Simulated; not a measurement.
# Pd2O2, PBE: a self-consistent calculation at fixed positions

Program: an electronic-structure code (development build), plane waves with its own PAW datasets. The cell is a known structure type with other elements put in, at an estimated volume. It was generated, and needn't be a real material.

## Input

Lengths are in Å, energies in eV and positions fractional. Keys for the starting density, mixing and convergence are left out.

```yaml
crystal:
  lattice:
    - [4.45398344, 2.22699172, 2.22699172]
    - [2.22699172, 4.45398344, 2.22699172]
    - [2.22699172, 2.22699172, 4.45398344]
  atoms:
    - { symbol: Pd, position: [0.0, 0.0, 0.0], spin: 2.0 }
    - { symbol: Pd, position: [0.5, 0.5, 0.5], spin: 2.0 }
    - { symbol: O, position: [0.25, 0.25, 0.25] }
    - { symbol: O, position: [0.75, 0.75, 0.75] }
kpoints:
  mp_grid: { grid: [7, 7, 7], shift: [0.0, 0.0, 0.0] }
magnetization:
  spin_polarized: true
scf:
  occupations: { method: fermi_dirac }
hamiltonian:
  pseudopotentials: { kind: paw }
  xc: pbe
basis:
  ecutwfc: 420
```

## Result

- Free energy: -15075.4717 eV per cell, -3768.8679 eV per atom (its zero depends on the PAW datasets)
- Energy extrapolated to zero smearing: -15075.4298 eV per cell
- Valence electrons: 48
- k-points at the start of the run: 44
- Spin: collinear, with every site's spin moment under 0.01 μB

Electrons near each atom are the smooth valence density's integral over a sphere (radii in Å: Pd 1.40, O 0.95). The spheres may overlap, only waves up to 11 Å⁻¹ are summed, and the values aren't ionic charges.

| Atom | Electrons |
|---|---|
| Pd 1 | 17.24 |
| Pd 2 | 17.24 |
| O 3 | 5.56 |
| O 4 | 5.56 |

Long-wave Fourier components of the smooth valence density, as the integral over the cell of the density times exp(-iG·r), in electrons:

| h k l | d, Å | Re | Im |
|---|---|---|---|
| 0 1 1 | 2.571 | 12.5 | 0.00 |
| 1 0 1 | 2.571 | 12.5 | 0.00 |
| 2 2 2 | 2.571 | 12.5 | 0.00 |
| 1 1 0 | 2.571 | 12.5 | 0.00 |
| 1 1 2 | 2.227 | 24.0 | 0.00 |
| 2 1 1 | 2.227 | 24.0 | 0.00 |
| 1 2 1 | 2.227 | 24.0 | 0.00 |
| 1 -1 0 | 1.575 | 13.5 | 0.00 |
| 2 3 3 | 1.575 | 13.5 | 0.00 |
| 3 2 3 | 1.575 | 13.5 | 0.00 |
| 0 1 -1 | 1.575 | 13.5 | 0.00 |
| 1 0 -1 | 1.575 | 13.5 | 0.00 |
| 3 3 2 | 1.575 | 13.5 | 0.00 |
| 1 2 3 | 1.343 | 3.47 | 0.00 |

This state isn't known to be the ground state.
